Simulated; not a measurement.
# ZnPtC6N6, PBE: a self-consistent calculation at fixed positions

Program: an electronic-structure code (development build), plane waves with its own PAW datasets. The cell is strained, with displaced atoms. It was generated, and needn't be a real material.

## Input

Lengths are in Å, energies in eV and positions fractional. Keys for the starting density, mixing and convergence are left out.

```yaml
crystal:
  lattice:
    - [0.05378808, 5.18322773, 5.11525994]
    - [5.10396282, 0.01692459, 5.15212342]
    - [5.08192136, 5.19804975, 0.03896606]
  atoms:
    - { symbol: Zn, position: [0.50076658, 0.50420787, 0.49493857] }
    - { symbol: Pt, position: [0.99578322, 0.99635229, 0.0057596] }
    - { symbol: C, position: [0.19487679, 0.19112415, 0.8082457] }
    - { symbol: C, position: [0.80265268, 0.80911507, 0.19477394] }
    - { symbol: C, position: [0.80482977, 0.18919853, 0.19701215] }
    - { symbol: C, position: [0.19203623, 0.80547388, 0.80880171] }
    - { symbol: C, position: [0.19493243, 0.80649264, 0.18899383] }
    - { symbol: C, position: [0.80771504, 0.18956984, 0.81039109] }
    - { symbol: "N", position: [0.29882876, 0.29780403, 0.70370051] }
    - { symbol: "N", position: [0.70372433, 0.70353183, 0.29643658] }
    - { symbol: "N", position: [0.70301902, 0.30010642, 0.2943004] }
    - { symbol: "N", position: [0.29785012, 0.70053634, 0.7038618] }
    - { symbol: "N", position: [0.29865873, 0.70060889, 0.29687868] }
    - { symbol: "N", position: [0.70318398, 0.29413874, 0.70344223] }
kpoints:
  mp_grid: { grid: [3, 3, 3], shift: [0.5, 0.0, 0.0] }
magnetization:
  spin_polarized: false
scf:
  occupations: { method: cold, width: 0.0169 }
  lower_state_search: "off"
hamiltonian:
  pseudopotentials: { kind: paw }
  xc: pbe
basis:
  ecutwfc: 420
```

## Result

- Free energy: -19643.6661 eV per cell, -1403.1190 eV per atom (its zero depends on the PAW datasets)
- Energy extrapolated to zero smearing: -19643.6661 eV per cell
- Valence electrons: 84
- k-points at the start of the run: 14
- Spin: not polarised

Electrons near each atom are the smooth valence density's integral over a sphere (radii in Å: Zn 1.40, Pt 1.40, C 1.06, N 1.02). The spheres may overlap, only waves up to 11 Å⁻¹ are summed, and the values aren't ionic charges.

| Atom | Electrons |
|---|---|
| Zn 1 | 11.74 |
| Pt 2 | 18.07 |
| C 3 | 5.03 |
| C 4 | 5.23 |
| C 5 | 5.19 |
| C 6 | 5.14 |
| C 7 | 4.97 |
| C 8 | 4.97 |
| N 9 | 5.55 |
| N 10 | 5.65 |
| N 11 | 5.62 |
| N 12 | 5.60 |
| N 13 | 5.50 |
| N 14 | 5.49 |

Long-wave Fourier components of the smooth valence density, as its integral over the cell times exp(-iG·r), in electrons:

| h k l | d, Å | Re | Im |
|---|---|---|---|
| 1 1 1 | 5.955 | 3.90 | 0.24 |
| 0 1 0 | 5.929 | 4.01 | 0.67 |
| 0 0 1 | 5.894 | 4.20 | -0.96 |
| 1 0 0 | 5.871 | 3.69 | 0.53 |
| 1 0 1 | 5.182 | 43.7 | 0.10 |
| 1 1 0 | 5.114 | 43.3 | 0.71 |
| 0 1 1 | 5.066 | 43.3 | -0.04 |
| 2 1 1 | 3.640 | 13.9 | 0.63 |
| 0 1 -1 | 3.639 | 13.9 | 0.16 |
| 1 1 2 | 3.634 | 13.9 | -0.24 |
| 1 2 1 | 3.626 | 13.9 | 0.54 |
| 1 -1 0 | 3.611 | 13.9 | 0.51 |
| 1 0 -1 | 3.572 | 13.5 | 0.27 |
| 2 1 2 | 3.125 | 2.91 | -0.13 |

This state isn't known to be the ground state.
